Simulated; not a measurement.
# MgRh6H4, PBE: a self-consistent calculation at fixed positions

Program: an electronic-structure code (development build), plane waves with its own PAW datasets. The cell is a known structure type with other elements put in, then strained and with its atoms displaced. It was generated, and needn't be a real material.

## Input

Lengths are in Å, energies in eV and positions fractional. Keys for the starting density, mixing and convergence are left out.

```yaml
crystal:
  lattice:
    - [3.13768, 5.388277, 0.04034]
    - [-3.142467, 5.39104, 0.006149]
    - [0.016985, 0.013334, 3.118775]
  atoms:
    - { symbol: Mg, position: [0.958404, 0.007786, 0.998978] }
    - { symbol: Rh, position: [0.536351, 0.930041, 0.011143] }
    - { symbol: Rh, position: [0.899983, 0.581836, 0.02274] }
    - { symbol: Rh, position: [0.529856, 0.523083, 0.010476] }
    - { symbol: Rh, position: [0.186938, 0.633719, 0.552338] }
    - { symbol: Rh, position: [0.6152, 0.19794, 0.489654] }
    - { symbol: Rh, position: [0.202177, 0.19174, 0.424152] }
    - { symbol: H, position: [0.354269, 0.348197, 0.000866] }
    - { symbol: H, position: [0.793858, 0.37369, 0.510797] }
    - { symbol: H, position: [0.352655, 0.820872, 0.447832] }
    - { symbol: H, position: [0.821791, 0.813629, 0.517374] }
kpoints:
  mp_grid: { grid: [4, 4, 6], shift: [0.0, 0.5, 0.5] }
magnetization:
  spin_polarized: false
scf:
  occupations: { method: fermi_dirac }
  lower_state_search: "off"
hamiltonian:
  pseudopotentials: { kind: paw }
  xc: pbe
basis:
  ecutwfc: 420
```

## Result

- Free energy: -40399.2011 eV per cell, -3672.6546 eV per atom (its zero depends on the PAW datasets)
- Energy extrapolated to zero smearing: -40399.0503 eV per cell
- Valence electrons: 116
- k-points at the start of the run: 48
- Spin: not polarised

Electrons near each atom are the smooth valence density's integral over a sphere (radii in Å: Mg 1.40, Rh 1.40, H 0.66). The spheres may overlap, only waves up to 11 Å⁻¹ are summed, and the values aren't ionic charges.

| Atom | Electrons |
|---|---|
| Mg 1 | 9.58 |
| Rh 2 | 16.90 |
| Rh 3 | 16.74 |
| Rh 4 | 16.86 |
| Rh 5 | 16.76 |
| Rh 6 | 16.93 |
| Rh 7 | 16.56 |
| H 8 | 0.60 |
| H 9 | 0.59 |
| H 10 | 0.60 |
| H 11 | 0.62 |

Long-wave Fourier components of the smooth valence density, as its integral over the cell times exp(-iG·r), in electrons:

| h k l | d, Å | Re | Im |
|---|---|---|---|
| 0 1 0 | 5.428 | -5.39 | -1.28 |
| 1 0 0 | 5.424 | -9.67 | -0.66 |
| 1 1 0 | 5.389 | -5.90 | 9.96 |
| 1 -1 0 | 3.140 | -4.33 | -4.35 |
| 1 2 0 | 3.120 | -10.3 | -3.17 |
| 0 0 1 | 3.119 | 7.69 | -5.36 |
| 2 1 0 | 3.117 | -8.33 | 1.99 |
| 1 0 1 | 2.720 | -4.07 | 21.6 |
| 0 2 0 | 2.714 | 10.3 | -24.6 |
| 2 0 0 | 2.712 | 11.8 | -15.6 |
| 0 1 -1 | 2.710 | 2.99 | 22.1 |
| 1 1 1 | 2.709 | -10.3 | -9.76 |
| 0 1 1 | 2.698 | -8.83 | 16.6 |
| 2 2 0 | 2.695 | 20.3 | 25.1 |

This state isn't known to be the ground state.
